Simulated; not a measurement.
# Sn6Pd4, PBE: a self-consistent calculation at fixed positions

Program: an electronic-structure code (development build), plane waves with its own PAW datasets. The cell is a known structure type with other elements put in, then strained and with its atoms displaced. It was generated, and needn't be a real material.

## Input

Lengths are in Å, energies in eV and positions fractional. Keys for the starting density, mixing and convergence are left out.

```yaml
crystal:
  lattice:
    - [7.514742, -0.093876, -0.095603]
    - [-0.093876, 7.315207, -0.094391]
    - [-0.045496, -0.04492, 3.681523]
  atoms:
    - { symbol: Sn, position: [0.152773, 0.672613, 0.484846] }
    - { symbol: Sn, position: [0.312031, 0.160705, 0.395215] }
    - { symbol: Sn, position: [0.857614, 0.315131, 0.590973] }
    - { symbol: Sn, position: [0.66682, 0.79853, 0.517239] }
    - { symbol: Pd, position: [0.361761, 0.837518, 0.003767] }
    - { symbol: Pd, position: [0.107784, 0.340964, 0.930123] }
    - { symbol: Pd, position: [0.595901, 0.084539, 0.942591] }
    - { symbol: Pd, position: [0.922076, 0.619512, 0.986233] }
    - { symbol: Sn, position: [0.987594, 0.023572, 0.898512] }
    - { symbol: Sn, position: [0.53644, 0.505537, 0.85807] }
kpoints:
  mp_grid: { grid: [3, 3, 5], shift: [0.0, 0.5, 0.0] }
magnetization:
  spin_polarized: false
scf:
  occupations: { method: fermi_dirac }
  lower_state_search: "off"
hamiltonian:
  pseudopotentials: { kind: paw }
  xc: pbe
basis:
  ecutwfc: 420
```

## Result

- Free energy: -64035.4692 eV per cell, -6403.5469 eV per atom (its zero depends on the PAW datasets)
- Energy extrapolated to zero smearing: -64035.3967 eV per cell
- Valence electrons: 156
- k-points at the start of the run: 23
- Spin: not polarised

Electrons near each atom are the smooth valence density's integral over a sphere (radii in Å: Sn 1.40, Pd 1.40). The spheres may overlap, only waves up to 11 Å⁻¹ are summed, and the values aren't ionic charges.

| Atom | Electrons |
|---|---|
| Sn 1 | 12.38 |
| Sn 2 | 12.25 |
| Sn 3 | 12.62 |
| Sn 4 | 12.31 |
| Pd 5 | 17.44 |
| Pd 6 | 17.83 |
| Pd 7 | 17.36 |
| Pd 8 | 17.57 |
| Sn 9 | 12.41 |
| Sn 10 | 12.25 |

Long-wave Fourier components of the smooth valence density, as its integral over the cell times exp(-iG·r), in electrons:

| h k l | d, Å | Re | Im |
|---|---|---|---|
| 1 0 0 | 7.511 | 7.50 | -3.26 |
| 0 1 0 | 7.312 | 1.36 | 2.62 |
| 1 -1 0 | 5.308 | -19.9 | 5.29 |
| 1 1 0 | 5.173 | -20.7 | -9.64 |
| 2 0 0 | 3.756 | 14.2 | -5.25 |
| 0 0 1 | 3.680 | 30.5 | 23.8 |
| 0 2 0 | 3.656 | -9.35 | -8.37 |
| 2 -1 0 | 3.376 | 0.21 | 4.53 |
| 1 0 -1 | 3.338 | 13.3 | -6.46 |
| 0 1 -1 | 3.321 | -2.87 | 5.25 |
| 1 -2 0 | 3.321 | -11.8 | 12.8 |
| 2 1 0 | 3.306 | -11.5 | -0.34 |
| 1 0 1 | 3.272 | -10.8 | 2.16 |
| 1 2 0 | 3.254 | -0.93 | 8.78 |

This state isn't known to be the ground state.
